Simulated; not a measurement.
# NdBi2O4Br, a composed functional: a self-consistent calculation at fixed positions

Program: an electronic-structure code (development build), plane waves with its own PAW datasets. The cell matches entry 1526511 of the Crystallography Open Database, at 1.015 times its volume per atom.

## Input

Lengths are in Å, energies in eV and positions fractional. Keys for the starting density, mixing and convergence are left out.

```yaml
crystal:
  lattice:
    - [3.94749412, 0.0, 0.0]
    - [0.0, 3.94749412, 0.0]
    - [0.0, 0.0, 9.26593209]
  atoms:
    - { symbol: Nd, position: [0.0, 0.0, 0.0] }
    - { symbol: Bi, position: [0.5, 0.5, 0.7242] }
    - { symbol: Bi, position: [0.5, 0.5, 0.2758] }
    - { symbol: O, position: [0.5, 0.0, 0.839] }
    - { symbol: O, position: [0.0, 0.5, 0.839] }
    - { symbol: O, position: [0.5, 0.0, 0.161] }
    - { symbol: O, position: [0.0, 0.5, 0.161] }
    - { symbol: Br, position: [0.0, 0.0, 0.5] }
kpoints:
  mp_grid: { grid: [5, 5, 2], shift: [0.0, 0.0, 0.0] }
magnetization:
  spin_polarized: false
scf:
  occupations: { method: fermi_dirac, width: 0.0106 }
  lower_state_search: "off"
hamiltonian:
  pseudopotentials: { kind: paw }
  xc:
    exchange: { pbe: { weight: 1.0, kappa: 0.962, mu: 0.2435 } }
    correlation: lda
basis:
  ecutwfc: 420
```

## Result

- Free energy: -37665.6037 eV per cell, -4708.2005 eV per atom (its zero depends on the PAW datasets)
- Energy extrapolated to zero smearing: -37665.5918 eV per cell
- Valence electrons: 75
- k-points at the start of the run: 12
- Spin: not polarised

Electrons near each atom are the smooth valence density's integral over a sphere (radii in Å: Nd 1.40, Bi 1.40, O 0.95, Br 1.40). The spheres may overlap, only waves up to 11 Å⁻¹ are summed, and the values aren't ionic charges.

| Atom | Electrons |
|---|---|
| Nd 1 | 11.50 |
| Bi 2 | 12.71 |
| Bi 3 | 12.71 |
| O 4 | 5.73 |
| O 5 | 5.73 |
| O 6 | 5.73 |
| O 7 | 5.73 |
| Br 8 | 6.14 |

Long-wave Fourier components of the smooth valence density, as its integral over the cell times exp(-iG·r), in electrons:

| h k l | d, Å | Re | Im |
|---|---|---|---|
| 0 0 1 | 9.266 | 14.2 | 0.00 |
| 0 0 2 | 4.633 | -15.6 | 0.00 |
| 0 1 0 | 3.947 | -6.69 | 0.00 |
| 1 0 0 | 3.947 | -6.69 | 0.00 |
| 0 1 1 | 3.632 | 7.34 | 0.00 |
| 0 1 -1 | 3.632 | 7.34 | 0.00 |
| 1 0 1 | 3.632 | 7.34 | 0.00 |
| 1 0 -1 | 3.632 | 7.34 | 0.00 |
| 0 0 3 | 3.089 | -7.16 | 0.00 |
| 0 1 2 | 3.005 | 24.4 | 0.00 |
| 0 1 -2 | 3.005 | 24.4 | 0.00 |
| 1 0 2 | 3.005 | 24.4 | 0.00 |
| 1 0 -2 | 3.005 | 24.4 | 0.00 |
| 1 1 0 | 2.791 | 5.61 | 0.00 |

A later search on this cell and these settings reached a state 15 meV per atom lower, so the state above isn't the ground state.
